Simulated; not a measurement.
# Ba2CoO6W, a composed functional: a self-consistent calculation at fixed positions

Program: an electronic-structure code (development build), plane waves with its own PAW datasets. The cell is strained, with displaced atoms. It was generated, and needn't be a real material.

## Input

Lengths are in Å, energies in eV and positions fractional. Keys for the starting density, mixing and convergence are left out.

```yaml
crystal:
  lattice:
    - [0.011312, 3.934703, 3.863016]
    - [3.917629, -0.053627, 3.927955]
    - [3.919589, 4.001601, -0.055587]
  atoms:
    - { symbol: Ba, position: [0.260516, 0.239548, 0.246591] }
    - { symbol: Ba, position: [0.752681, 0.745803, 0.748654] }
    - { symbol: Co, position: [0.996525, 0.996316, 0.006759] }
    - { symbol: O, position: [0.743127, 0.265003, 0.256438] }
    - { symbol: O, position: [0.267792, 0.734037, 0.260085] }
    - { symbol: O, position: [0.261911, 0.736763, 0.740991] }
    - { symbol: O, position: [0.735421, 0.266088, 0.734779] }
    - { symbol: O, position: [0.26157, 0.26874, 0.729592] }
    - { symbol: O, position: [0.743121, 0.736458, 0.266925] }
    - { symbol: W, position: [0.508146, 0.497345, 0.487492] }
kpoints:
  mp_grid: { grid: [3, 2, 2], shift: [0, 0, 0] }
magnetization:
  spin_polarized: false
scf:
  occupations: { method: cold, width: 0.2971 }
hamiltonian:
  pseudopotentials: { kind: paw }
  xc: { preset: r2scan0, exx: 0.231 }
basis:
  ecutwfc: 500
```

## Result

The hybrid ran on the mesh above. Its free energy and density were then corrected to a 4×4×4 mesh, by adding the change that an r2SCAN run showed between the two meshes.

- Free energy: -30869.1136 eV per cell, -3086.9114 eV per atom (its zero depends on the PAW datasets)
- Valence electrons: 87
- k-points at the start of the run: 8
- Spin: not polarised

Electrons near each atom are the smooth valence density's integral over a sphere (radii in Å: Ba 1.40, Co 1.39, O 0.95, W 1.40). The spheres may overlap, only waves up to 11 Å⁻¹ are summed, and the values aren't ionic charges.

| Atom | Electrons |
|---|---|
| Ba 1 | 7.44 |
| Ba 2 | 7.43 |
| Co 3 | 16.71 |
| O 4 | 5.90 |
| O 5 | 5.86 |
| O 6 | 5.83 |
| O 7 | 5.83 |
| O 8 | 5.86 |
| O 9 | 5.87 |
| W 10 | 14.06 |

Long-wave Fourier components of the smooth valence density, as its integral over the cell times exp(-iG·r), in electrons:

| h k l | d, Å | Re | Im |
|---|---|---|---|
| 0 0 1 | 4.600 | 2.03 | -1.35 |
| 0 1 0 | 4.597 | 1.68 | 0.23 |
| 1 1 1 | 4.516 | 2.46 | -0.32 |
| 1 0 0 | 4.498 | 2.01 | 0.82 |
| 1 0 1 | 3.994 | 23.2 | 0.06 |
| 1 1 0 | 3.922 | 23.1 | 0.26 |
| 0 1 1 | 3.913 | 23.1 | 0.05 |
| 0 1 -1 | 2.842 | 16.5 | 0.84 |
| 1 1 2 | 2.800 | 16.0 | 0.31 |
| 1 -1 0 | 2.790 | 16.0 | -0.79 |
| 1 2 1 | 2.773 | 15.9 | 1.61 |
| 1 0 -1 | 2.767 | 15.8 | -0.19 |
| 2 1 1 | 2.757 | 15.7 | 0.21 |
| 1 0 2 | 2.422 | 6.06 | -1.25 |

This state isn't known to be the ground state.
